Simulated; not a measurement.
# Si, PBE: a self-consistent calculation at fixed positions

Program: an electronic-structure code (development build), plane waves with its own PAW datasets. The cell is a known structure type with other elements put in, then strained and with its atoms displaced. It was generated, and needn't be a real material.

## Input

Lengths are in Å, energies in eV and positions fractional. Keys for the starting density, mixing and convergence are left out.

```yaml
crystal:
  lattice:
    - [-1.789172, 1.798244, 1.793934]
    - [1.803955, -1.785811, 1.796285]
    - [1.778872, 1.775512, -1.781502]
  atoms:
    - { symbol: Si, position: [0.146151, 0.123911, 0.112148] }
kpoints:
  mp_grid: { grid: [7, 7, 7], shift: [0.5, 0.5, 0.5] }
magnetization:
  spin_polarized: false
scf:
  occupations: { method: fermi_dirac }
  lower_state_search: "off"
hamiltonian:
  pseudopotentials: { kind: paw }
  xc: pbe
basis:
  ecutwfc: 420
```

## Result

- Free energy: -634.6732 eV per cell, -634.6732 eV per atom (its zero depends on the PAW datasets)
- Energy extrapolated to zero smearing: -634.6573 eV per cell
- Valence electrons: 4
- k-points at the start of the run: 172
- Spin: not polarised

Electrons near each atom are the smooth valence density's integral over a sphere (radii in Å: Si 1.40). The spheres may overlap, only waves up to 11 Å⁻¹ are summed, and the values aren't ionic charges.

| Atom | Electrons |
|---|---|
| Si 1 | 2.71 |

Long-wave Fourier components of the smooth valence density, as its integral over the cell times exp(-iG·r), in electrons:

| h k l | d, Å | Re | Im |
|---|---|---|---|
| 0 1 0 | 2.546 | 0.35 | -0.34 |
| 1 0 0 | 2.542 | 0.29 | -0.38 |
| 1 -1 0 | 2.538 | 0.47 | -0.07 |
| 1 0 -1 | 2.526 | 0.45 | -0.10 |
| 0 1 -1 | 2.524 | 0.46 | -0.03 |
| 0 0 1 | 2.523 | 0.35 | -0.30 |
| 1 1 -1 | 1.795 | -0.05 | 0.07 |
| 1 -1 -1 | 1.791 | -0.07 | -0.05 |
| 1 -1 1 | 1.787 | -0.06 | 0.07 |
| 1 1 0 | 1.470 | 0.02 | 0.12 |
| 1 -2 0 | 1.468 | -0.10 | -0.07 |
| 0 2 -1 | 1.466 | -0.08 | 0.09 |
| 0 1 1 | 1.465 | -0.01 | 0.12 |
| 2 -1 0 | 1.465 | -0.06 | 0.11 |

This state isn't known to be the ground state.
